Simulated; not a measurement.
# O2, revPBE: a self-consistent calculation at fixed positions

Program: an electronic-structure code (development build), plane waves with its own PAW datasets. The system is an isolated atom, molecule or cluster in a periodic box.

## Input

Lengths are in Å, energies in eV and positions fractional. Keys for the starting density, mixing and convergence are left out.

```yaml
crystal:
  lattice:
    - [12.308141, 0.0, 0.0]
    - [0.0, 12.308141, 0.0]
    - [0.0, 0.0, 12.308141]
  atoms:
    - { symbol: O, position: [0.5, 0.5, 0.44369189], spin: 1.0 }
    - { symbol: O, position: [0.5, 0.5, 0.55630811], spin: 1.0 }
kpoints:
  mp_grid: { grid: [1, 1, 1], shift: [0.0, 0.0, 0.0] }
magnetization:
  spin_polarized: true
scf:
  occupations: { method: fermi_dirac, width: 0.0145 }
hamiltonian:
  pseudopotentials: { kind: paw }
  xc: revpbe
basis:
  ecutwfc: 420
```

## Result

- Free energy: -1132.2500 eV per cell, -566.1250 eV per atom (its zero depends on the PAW datasets)
- Energy extrapolated to zero smearing: -1132.2500 eV per cell
- Valence electrons: 12
- k-points at the start of the run: 1
- Spin: collinear
- Total spin moment of the cell: about 2.0 μB

Electrons near each atom are the smooth valence density's integral over a sphere (radii in Å: O 0.95). The spheres may overlap, only waves up to 11 Å⁻¹ are summed, and the values aren't ionic charges. The spin moments are the program's own, from other spheres that don't overlap.

| Atom | Electrons | Spin moment, μB |
|---|---|---|
| O 1 | 5.44 | 0.66 |
| O 2 | 5.44 | 0.66 |

Long-wave Fourier components of the smooth valence density, as its integral over the cell times exp(-iG·r), in electrons:

| h k l | d, Å | Re | Im |
|---|---|---|---|
| 0 0 1 | 12.308 | -11.0 | 0.00 |
| 0 1 0 | 12.308 | -11.7 | 0.00 |
| 1 0 0 | 12.308 | -11.7 | 0.00 |
| 0 1 1 | 8.703 | 10.8 | 0.00 |
| 0 1 -1 | 8.703 | 10.8 | 0.00 |
| 1 0 1 | 8.703 | 10.8 | 0.00 |
| 1 0 -1 | 8.703 | 10.8 | 0.00 |
| 1 1 0 | 8.703 | 11.5 | 0.00 |
| 1 -1 0 | 8.703 | 11.5 | 0.00 |
| 1 1 1 | 7.106 | -10.5 | 0.00 |
| 1 1 -1 | 7.106 | -10.5 | 0.00 |
| 1 -1 1 | 7.106 | -10.5 | 0.00 |
| 1 -1 -1 | 7.106 | -10.5 | 0.00 |
| 0 0 2 | 6.154 | 8.33 | 0.00 |

This state isn't known to be the ground state.
